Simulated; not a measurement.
# Si2Pt2La, r2SCAN: a self-consistent calculation at fixed positions

Program: an electronic-structure code (development build), plane waves with its own PAW datasets. The cell is strained, with displaced atoms. It was generated, and needn't be a real material.

## Input

Lengths are in Å, energies in eV and positions fractional. Keys for the starting density, mixing and convergence are left out.

```yaml
crystal:
  lattice:
    - [0.000929, 4.221275, -0.004085]
    - [4.227642, 0.000929, 0.001996]
    - [2.111998, 2.115785, -4.839928]
  atoms:
    - { symbol: Si, position: [0.355123, 0.402757, 0.233478] }
    - { symbol: Si, position: [0.633584, 0.680286, 0.751995] }
    - { symbol: Pt, position: [0.733955, 0.256003, 0.506113] }
    - { symbol: Pt, position: [0.270309, 0.681437, 0.482238] }
    - { symbol: La, position: [0.987648, 0.990464, 0.018731] }
kpoints:
  mp_grid: { grid: [5, 5, 4], shift: [0.0, 0.5, 0.5] }
magnetization:
  spin_polarized: false
scf:
  occupations: { method: fermi_dirac }
  lower_state_search: "off"
hamiltonian:
  pseudopotentials: { kind: paw }
  xc: r2scan
basis:
  ecutwfc: 500
```

## Result

- Free energy: -32620.5203 eV per cell, -6524.1041 eV per atom (its zero depends on the PAW datasets)
- Energy extrapolated to zero smearing: -32620.4864 eV per cell
- Valence electrons: 55
- k-points at the start of the run: 50
- Spin: not polarised

Electrons near each atom are the smooth valence density's integral over a sphere (radii in Å: Si 1.40, Pt 1.40, La 1.40). The spheres may overlap, only waves up to 11 Å⁻¹ are summed, and the values aren't ionic charges.

| Atom | Electrons |
|---|---|
| Si 1 | 4.27 |
| Si 2 | 3.90 |
| Pt 3 | 17.39 |
| Pt 4 | 17.46 |
| La 5 | 8.30 |

Long-wave Fourier components of the smooth valence density, as its integral over the cell times exp(-iG·r), in electrons:

| h k l | d, Å | Re | Im |
|---|---|---|---|
| 0 0 1 | 4.839 | -21.8 | -1.92 |
| 0 1 0 | 3.876 | -2.60 | -0.22 |
| 0 1 1 | 3.873 | 10.7 | 2.21 |
| 1 0 1 | 3.872 | 3.75 | -0.46 |
| 1 0 0 | 3.866 | 0.30 | 0.40 |
| 1 1 1 | 2.988 | -14.8 | -5.05 |
| 1 -1 0 | 2.986 | -14.0 | 5.08 |
| 0 1 -1 | 2.566 | 6.47 | 0.69 |
| 1 0 2 | 2.566 | 4.19 | -0.35 |
| 0 1 2 | 2.563 | -3.22 | -2.50 |
| 1 0 -1 | 2.561 | 7.16 | 0.39 |
| 1 -1 1 | 2.544 | 20.2 | -3.35 |
| 1 1 2 | 2.543 | 20.2 | 4.20 |
| 1 1 0 | 2.541 | 20.4 | 3.78 |

This state isn't known to be the ground state.
